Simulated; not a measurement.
# Tl3Se3As, PBE: a self-consistent calculation at fixed positions

Program: an electronic-structure code (development build), plane waves with its own PAW datasets. The cell is a slab in vacuum. It was generated, and needn't be a real material.

## Input

Lengths are in Å, energies in eV and positions fractional. Keys for the starting density, mixing and convergence are left out.

```yaml
crystal:
  lattice:
    - [6.458001, 0.0, 0.0]
    - [-1.636182, 5.886925, 0.0]
    - [0.0, 0.0, 15.411539]
  atoms:
    - { symbol: Tl, position: [0.917057, 0.281235, 0.290741] }
    - { symbol: Tl, position: [0.096572, 0.103591, 0.058588] }
    - { symbol: Tl, position: [0.246189, 0.882736, 0.277956] }
    - { symbol: Se, position: [0.546918, 0.926451, 0.081247] }
    - { symbol: Se, position: [0.359475, 0.350704, 0.216444] }
    - { symbol: Se, position: [0.944841, 0.538835, 0.086165] }
    - { symbol: As, position: [0.572369, 0.608848, 0.125009] }
kpoints:
  mp_grid: { grid: [3, 3, 1], shift: [0.5, 0.0, 0.0] }
magnetization:
  spin_polarized: false
scf:
  occupations: { method: fermi_dirac }
  lower_state_search: "off"
hamiltonian:
  pseudopotentials: { kind: paw }
  xc: pbe
basis:
  ecutwfc: 420
```

## Result

- Free energy: -55594.7780 eV per cell, -7942.1111 eV per atom (its zero depends on the PAW datasets)
- Energy extrapolated to zero smearing: -55594.6873 eV per cell
- Valence electrons: 102
- k-points at the start of the run: 5
- Spin: not polarised

Electrons near each atom are the smooth valence density's integral over a sphere (radii in Å: Tl 1.40, Se 1.40, As 1.40). The spheres may overlap, only waves up to 11 Å⁻¹ are summed, and the values aren't ionic charges.

| Atom | Electrons |
|---|---|
| Tl 1 | 11.14 |
| Tl 2 | 11.16 |
| Tl 3 | 11.15 |
| Se 4 | 15.13 |
| Se 5 | 15.06 |
| Se 6 | 14.80 |
| As 7 | 14.31 |

Long-wave Fourier components of the smooth valence density, as the integral over the cell of the density times exp(-iG·r), in electrons:

| h k l | d, Å | Re | Im |
|---|---|---|---|
| 0 0 1 | 15.412 | 47.4 | -70.7 |
| 0 0 2 | 7.706 | -11.2 | -44.2 |
| 1 0 0 | 6.222 | -2.72 | -7.86 |
| 0 1 0 | 5.887 | -5.60 | -3.16 |
| 1 0 1 | 5.770 | -14.5 | 9.07 |
| 1 0 -1 | 5.770 | 4.95 | -0.18 |
| 0 1 1 | 5.499 | -8.52 | 14.9 |
| 0 1 -1 | 5.499 | 3.13 | -0.26 |
| 0 0 3 | 5.137 | -0.65 | -18.5 |
| 1 -1 0 | 4.996 | 1.41 | 4.23 |
| 1 0 2 | 4.841 | 11.3 | 27.9 |
| 1 0 -2 | 4.841 | -0.40 | 1.41 |
| 1 -1 1 | 4.753 | 6.84 | 1.12 |
| 1 -1 -1 | 4.753 | 3.06 | 5.42 |

This state isn't known to be the ground state.
